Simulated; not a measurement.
# Zn2W2O8, r2SCAN: a self-consistent calculation at fixed positions

Program: an electronic-structure code (development build), plane waves with its own PAW datasets. The cell matches entry 1567216 of the Crystallography Open Database, at 0.998 times its volume per atom.

## Input

Lengths are in Å, energies in eV and positions fractional. Keys for the starting density, mixing and convergence are left out.

```yaml
crystal:
  lattice:
    - [4.69208908, 0.0, 0.0]
    - [0.0, 5.71916129, 0.0]
    - [-0.05437835, 0.0, 4.92568312]
  atoms:
    - { symbol: Zn, position: [0.5, 0.68733, 0.25] }
    - { symbol: Zn, position: [0.5, 0.31267, 0.75] }
    - { symbol: W, position: [0.0, 0.18063, 0.25] }
    - { symbol: W, position: [0.0, 0.81937, 0.75] }
    - { symbol: O, position: [0.24389, 0.35643, 0.38851] }
    - { symbol: O, position: [0.75611, 0.35643, 0.11149] }
    - { symbol: O, position: [0.75611, 0.64357, 0.61149] }
    - { symbol: O, position: [0.24389, 0.64357, 0.88851] }
    - { symbol: O, position: [0.1995, 0.89387, 0.47628] }
    - { symbol: O, position: [0.8005, 0.89387, 0.02372] }
    - { symbol: O, position: [0.8005, 0.10613, 0.52372] }
    - { symbol: O, position: [0.1995, 0.10613, 0.97628] }
kpoints:
  mp_grid: { grid: [4, 3, 4], shift: [0.5, 0.5, 0.0] }
magnetization:
  spin_polarized: false
scf:
  occupations: { method: gaussian, width: 0.0301 }
  lower_state_search: "off"
hamiltonian:
  pseudopotentials: { kind: paw }
  xc: r2scan
basis:
  ecutwfc: 500
```

## Result

- Free energy: -31993.9800 eV per cell, -2666.1650 eV per atom (its zero depends on the PAW datasets)
- Energy extrapolated to zero smearing: -31993.9800 eV per cell
- Valence electrons: 100
- k-points at the start of the run: 16
- Spin: not polarised

Electrons near each atom are the smooth valence density's integral over a sphere (radii in Å: Zn 1.40, W 1.40, O 0.95). The spheres may overlap, only waves up to 11 Å⁻¹ are summed, and the values aren't ionic charges.

| Atom | Electrons |
|---|---|
| Zn 1 | 11.01 |
| Zn 2 | 11.01 |
| W 3 | 15.53 |
| W 4 | 15.53 |
| O 5 | 5.97 |
| O 6 | 5.97 |
| O 7 | 5.97 |
| O 8 | 5.97 |
| O 9 | 6.01 |
| O 10 | 6.01 |
| O 11 | 6.01 |
| O 12 | 6.01 |

Long-wave Fourier components of the smooth valence density, as its integral over the cell times exp(-iG·r), in electrons:

| h k l | d, Å | Re | Im |
|---|---|---|---|
| 0 1 0 | 5.719 | 5.11 | 0.00 |
| 1 0 0 | 4.692 | 7.93 | 0.00 |
| 0 1 1 | 3.732 | -7.20 | 0.00 |
| 0 1 -1 | 3.732 | 7.20 | 0.00 |
| 1 1 0 | 3.627 | 18.5 | 0.00 |
| 1 -1 0 | 3.627 | 18.5 | 0.00 |
| 1 1 -1 | 2.933 | 28.0 | 0.00 |
| 1 -1 -1 | 2.933 | -28.0 | 0.00 |
| 1 1 1 | 2.909 | -27.3 | 0.00 |
| 1 -1 1 | 2.909 | 27.3 | 0.00 |
| 0 2 0 | 2.860 | -20.4 | 0.00 |
| 0 2 1 | 2.473 | -7.36 | 0.00 |
| 0 2 -1 | 2.473 | 7.36 | 0.00 |
| 0 0 2 | 2.463 | -8.63 | 0.00 |

This state isn't known to be the ground state.
